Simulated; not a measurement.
# RuNaO2, r2SCAN with spin-orbit coupling: a self-consistent calculation at fixed positions

Program: an electronic-structure code (development build), plane waves with its own PAW datasets. The cell is strained, with displaced atoms. It was generated, and needn't be a real material.

## Input

Lengths are in Å, energies in eV and positions fractional. Keys for the starting density, mixing and convergence are left out.

```yaml
crystal:
  lattice:
    - [1.496339, 2.520052, -0.021815]
    - [-1.544794, 2.548027, -0.042585]
    - [0.053983, -1.757077, 5.560404]
  atoms:
    - { symbol: Ru, position: [0.617918, 0.434014, 0.509141], spin: 2, spin_axis: [0.00926, -0.3013, 0.95348] }
    - { symbol: Na, position: [0.061484, 0.950695, 0.998229] }
    - { symbol: O, position: [0.169971, 0.169926, 0.689774] }
    - { symbol: O, position: [0.773016, 0.761804, 0.268342] }
kpoints:
  mp_grid: { grid: [7, 7, 3], shift: [0.5, 0.5, 0.5] }
magnetization:
  noncollinear: true
  spin_orbit: true
scf:
  occupations: { method: fermi_dirac }
hamiltonian:
  pseudopotentials: { kind: paw_fr }
  xc: r2scan
basis:
  ecutwfc: 500
```

## Result

- Free energy: -8507.4576 eV per cell, -2126.8644 eV per atom (its zero depends on the PAW datasets)
- Energy extrapolated to zero smearing: -8507.4356 eV per cell
- Valence electrons: 37
- k-points at the start of the run: 147
- Spin: spinor wavefunctions
- Total spin moment of the cell: about (0.0, -0.3, 0.9) μB

Electrons near each atom are the smooth valence density's integral over a sphere (radii in Å: Ru 1.40, Na 1.40, O 0.95). The spheres may overlap, only waves up to 11 Å⁻¹ are summed, and the values aren't ionic charges. The spin moments are the program's own, under a smooth weight round each atom that overlaps its neighbours', so an atom can show some of a neighbour's spin and they needn't add up to the total.

| Atom | Electrons | Spin moment (x, y, z), μB |
|---|---|---|
| Ru 1 | 16.11 | 0.01, -0.20, 0.64 |
| Na 2 | 8.60 | 0.00, 0.00, 0.01 |
| O 3 | 6.00 | 0.01, -0.08, 0.25 |
| O 4 | 5.70 | 0.00, -0.04, 0.12 |

Long-wave Fourier components of the smooth valence density, as the integral over the cell of the density times exp(-iG·r), in electrons:

| h k l | d, Å | Re | Im |
|---|---|---|---|
| 0 0 1 | 5.537 | -8.16 | 0.42 |
| 0 0 2 | 2.769 | 7.97 | -2.88 |
| 0 1 0 | 2.587 | 0.57 | -0.93 |
| 1 0 0 | 2.555 | 2.23 | 3.62 |
| 0 1 -1 | 2.524 | 5.30 | 4.88 |
| 1 1 -1 | 2.514 | -4.27 | 0.82 |
| 1 0 -1 | 2.470 | 4.02 | -7.73 |
| 1 1 0 | 2.406 | 7.47 | -5.31 |
| 0 1 1 | 2.197 | 17.3 | 6.13 |
| 1 0 1 | 2.194 | 15.5 | -5.16 |
| 1 1 -2 | 2.187 | 18.8 | -1.07 |
| 0 1 -2 | 2.086 | 1.00 | -1.70 |
| 1 0 -2 | 2.042 | 1.09 | 1.33 |
| 1 1 1 | 1.991 | 3.88 | 4.11 |

This state isn't known to be the ground state.
